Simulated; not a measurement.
# Ru2C4, r2SCAN +U with spin-orbit coupling: a self-consistent calculation at fixed positions

Program: an electronic-structure code (development build), plane waves with its own PAW datasets. The cell is a known structure type with other elements put in, then strained and with its atoms displaced. It was generated, and needn't be a real material.

## Input

Lengths are in Å, energies in eV and positions fractional. Keys for the starting density, mixing and convergence are left out.

```yaml
crystal:
  lattice:
    - [4.625566, -0.06995, -0.072605]
    - [-0.06995, 4.674141, -0.107268]
    - [-0.050052, -0.073948, 3.182728]
  atoms:
    - { symbol: Ru, position: [0.001815, 0.002449, 0.000232], spin: 2, spin_axis: [-0.01572, -0.02323, 0.99961] }
    - { symbol: Ru, position: [0.508359, 0.502043, 0.506726], spin: -2, spin_axis: [-0.01572, -0.02323, 0.99961] }
    - { symbol: C, position: [0.303443, 0.300069, 0.003436] }
    - { symbol: C, position: [0.196423, 0.815405, 0.4738] }
    - { symbol: C, position: [0.685647, 0.680195, 0.990776] }
    - { symbol: C, position: [0.801461, 0.188459, 0.506001] }
kpoints:
  mp_grid: { grid: [4, 4, 6], shift: [0.5, 0.0, 0.5] }
magnetization:
  noncollinear: true
  spin_orbit: true
scf:
  occupations: { method: fermi_dirac }
hamiltonian:
  pseudopotentials: { kind: paw_fr }
  xc: r2scan
  hubbard:
    projectors: all-electron-ortho-atomic
    sites: [{ species: Ru, l: d, u_eff: 3.94 }]
basis:
  ecutwfc: 500
```

## Result

- Free energy: -12755.9320 eV per cell, -2125.9887 eV per atom (its zero depends on the PAW datasets)
- Energy extrapolated to zero smearing: -12755.8992 eV per cell
- Valence electrons: 48
- k-points at the start of the run: 96
- Spin: spinor wavefunctions
- Total spin moment of the cell: about (0.0, 0.0, 0.0) μB

Electrons near each atom are the smooth valence density's integral over a sphere (radii in Å: Ru 1.40, C 1.06). The spheres may overlap, only waves up to 11 Å⁻¹ are summed, and the values aren't ionic charges. The spin moments are the program's own, under a smooth weight round each atom that overlaps its neighbours', so an atom can show some of a neighbour's spin and they needn't add up to the total.

| Atom | Electrons | Spin moment (x, y, z), μB |
|---|---|---|
| Ru 1 | 16.01 | -0.01, -0.02, 0.70 |
| Ru 2 | 16.04 | 0.01, 0.01, -0.66 |
| C 3 | 3.68 | 0.00, 0.00, 0.03 |
| C 4 | 3.61 | 0.00, 0.00, -0.05 |
| C 5 | 3.77 | 0.00, 0.00, 0.01 |
| C 6 | 3.63 | 0.00, 0.00, -0.04 |

Eigenvalues of the Hubbard occupation matrices (spin and orbital together):

- Ru 1 4d: 0.28 0.60 0.61 0.62 0.64 0.72 0.75 0.80 0.84 0.92
- Ru 2 4d: 0.30 0.60 0.61 0.62 0.64 0.72 0.76 0.80 0.84 0.91

Long-wave Fourier components of the smooth valence density, as its integral over the cell times exp(-iG·r), in electrons:

| h k l | d, Å | Re | Im |
|---|---|---|---|
| 0 1 0 | 4.669 | 0.12 | -0.20 |
| 1 0 0 | 4.622 | -0.22 | 0.47 |
| 1 -1 0 | 3.337 | 22.3 | -0.58 |
| 1 1 0 | 3.235 | 21.8 | -1.36 |
| 0 0 1 | 3.179 | 0.07 | 0.20 |
| 0 1 -1 | 2.687 | 14.1 | 0.25 |
| 1 0 -1 | 2.660 | 15.0 | -0.13 |
| 1 0 1 | 2.580 | 13.4 | -1.12 |
| 0 1 1 | 2.572 | 13.9 | -0.78 |
| 0 2 0 | 2.334 | 9.94 | -0.68 |
| 1 1 -1 | 2.333 | -5.45 | -0.01 |
| 1 -1 1 | 2.313 | 5.13 | 0.75 |
| 2 0 0 | 2.311 | 9.45 | -1.16 |
| 1 -1 -1 | 2.290 | 5.44 | -0.23 |

This state isn't known to be the ground state.
